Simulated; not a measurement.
# B4Co8, r2SCAN: a self-consistent calculation at fixed positions

Program: an electronic-structure code (development build), plane waves with its own PAW datasets. The cell is a known structure type with other elements put in, at an estimated volume. It was generated, and needn't be a real material.

## Input

Lengths are in Å, energies in eV and positions fractional. Keys for the starting density, mixing and convergence are left out.

```yaml
crystal:
  lattice:
    - [6.431016, 0.0, 0.0]
    - [0.0, 4.448971, 0.0]
    - [0.0, 0.0, 3.381508]
  atoms:
    - { symbol: B, position: [0.611, 0.702, 0.25] }
    - { symbol: B, position: [0.389, 0.298, 0.75] }
    - { symbol: B, position: [0.111, 0.798, 0.75] }
    - { symbol: B, position: [0.889, 0.202, 0.25] }
    - { symbol: Co, position: [0.218, 0.038, 0.25] }
    - { symbol: Co, position: [0.782, 0.962, 0.75] }
    - { symbol: Co, position: [0.718, 0.462, 0.75] }
    - { symbol: Co, position: [0.282, 0.538, 0.25] }
    - { symbol: Co, position: [0.562, 0.174, 0.25] }
    - { symbol: Co, position: [0.438, 0.826, 0.75] }
    - { symbol: Co, position: [0.062, 0.326, 0.75] }
    - { symbol: Co, position: [0.938, 0.674, 0.25] }
kpoints:
  mp_grid: { grid: [3, 4, 5], shift: [0.5, 0.5, 0.0] }
magnetization:
  spin_polarized: false
scf:
  occupations: { method: fermi_dirac }
  lower_state_search: "off"
hamiltonian:
  pseudopotentials: { kind: paw }
  xc: r2scan
basis:
  ecutwfc: 500
```

## Result

- Free energy: -41677.6235 eV per cell, -3473.1353 eV per atom (its zero depends on the PAW datasets)
- Energy extrapolated to zero smearing: -41677.4516 eV per cell
- Valence electrons: 148
- k-points at the start of the run: 12
- Spin: not polarised

Electrons near each atom are the smooth valence density's integral over a sphere (radii in Å: B 1.15, Co 1.39). The spheres may overlap, only waves up to 11 Å⁻¹ are summed, and the values aren't ionic charges.

| Atom | Electrons |
|---|---|
| B 1 | 3.13 |
| B 2 | 3.13 |
| B 3 | 3.13 |
| B 4 | 3.13 |
| Co 5 | 17.78 |
| Co 6 | 17.78 |
| Co 7 | 17.78 |
| Co 8 | 17.78 |
| Co 9 | 17.83 |
| Co 10 | 17.83 |
| Co 11 | 17.83 |
| Co 12 | 17.83 |

Long-wave Fourier components of the smooth valence density, as the integral over the cell of the density times exp(-iG·r), in electrons:

| h k l | d, Å | Re | Im |
|---|---|---|---|
| 1 1 0 | 3.659 | -11.2 | 0.00 |
| 1 -1 0 | 3.659 | -11.2 | 0.00 |
| 2 0 0 | 3.216 | -9.83 | 0.00 |
| 1 0 1 | 2.993 | -26.8 | 0.00 |
| 1 0 -1 | 2.993 | 26.8 | 0.00 |
| 2 1 0 | 2.606 | -29.5 | 0.00 |
| 2 -1 0 | 2.606 | 29.5 | 0.00 |
| 1 1 1 | 2.483 | 32.2 | 0.00 |
| 1 1 -1 | 2.483 | -32.2 | 0.00 |
| 1 -1 1 | 2.483 | -32.2 | 0.00 |
| 1 -1 -1 | 2.483 | 32.2 | 0.00 |
| 0 2 0 | 2.224 | 10.6 | 0.00 |
| 1 2 0 | 2.102 | -4.71 | 0.00 |
| 1 -2 0 | 2.102 | 4.71 | 0.00 |

This state isn't known to be the ground state. Spin polarisation was switched off, and a magnetic state may lie much lower.
